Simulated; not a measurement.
# N2CeSr, a composed functional: a self-consistent calculation at fixed positions

Program: an electronic-structure code (development build), plane waves with its own PAW datasets. The cell is strained, with displaced atoms. It was generated, and needn't be a real material.

## Input

Lengths are in Å, energies in eV and positions fractional. Keys for the starting density, mixing and convergence are left out.

```yaml
crystal:
  lattice:
    - [1.845805, 3.188355, 0.008456]
    - [-1.863393, 3.198509, -0.009477]
    - [-1.82789, 1.068577, 6.06526]
  atoms:
    - { symbol: "N", position: [0.142664, 0.580066, 0.701194] }
    - { symbol: "N", position: [0.841227, 0.518182, 0.282995] }
    - { symbol: Ce, position: [0.496314, 0.923219, 0.515085] }
    - { symbol: Sr, position: [0.987492, 0.917967, 0.954184] }
kpoints:
  mp_grid: { grid: [6, 6, 3], shift: [0.0, 0.0, 0.0] }
magnetization:
  spin_polarized: false
scf:
  occupations: { method: tetrahedron }
  lower_state_search: "off"
hamiltonian:
  pseudopotentials: { kind: paw }
  xc:
    exchange: { pbe: { weight: 1.0, kappa: 0.81, mu: 0.1641 } }
    correlation: pbe
basis:
  ecutwfc: 420
```

## Result

- Free energy: -10792.7482 eV per cell, -2698.1871 eV per atom (its zero depends on the PAW datasets)
- Valence electrons: 32
- k-points at the start of the run: 56
- Spin: not polarised

Electrons near each atom are the smooth valence density's integral over a sphere (radii in Å: N 1.02, Ce 1.40, Sr 1.40). The spheres may overlap, only waves up to 11 Å⁻¹ are summed, and the values aren't ionic charges.

| Atom | Electrons |
|---|---|
| N 1 | 4.87 |
| N 2 | 4.66 |
| Ce 3 | 9.55 |
| Sr 4 | 8.27 |

Long-wave Fourier components of the smooth valence density, as its integral over the cell times exp(-iG·r), in electrons:

| h k l | d, Å | Re | Im |
|---|---|---|---|
| 0 0 1 | 6.074 | -3.98 | 2.95 |
| 0 1 1 | 3.162 | -0.72 | 1.49 |
| 1 0 0 | 3.156 | 4.36 | 0.47 |
| 1 1 0 | 3.146 | -3.16 | 1.17 |
| 0 1 0 | 3.040 | 1.64 | 6.67 |
| 0 0 2 | 3.037 | 2.37 | 1.03 |
| 1 1 1 | 3.013 | 1.88 | 6.62 |
| 1 0 -1 | 3.011 | 2.61 | -0.48 |
| 1 0 1 | 2.629 | 11.1 | 1.61 |
| 0 1 2 | 2.616 | 10.9 | 3.18 |
| 1 1 -1 | 2.615 | 12.4 | 1.31 |
| 0 1 -1 | 2.421 | 3.24 | -1.64 |
| 1 1 2 | 2.401 | 2.96 | 1.48 |
| 1 0 -2 | 2.395 | -0.37 | -2.13 |

This state isn't known to be the ground state.
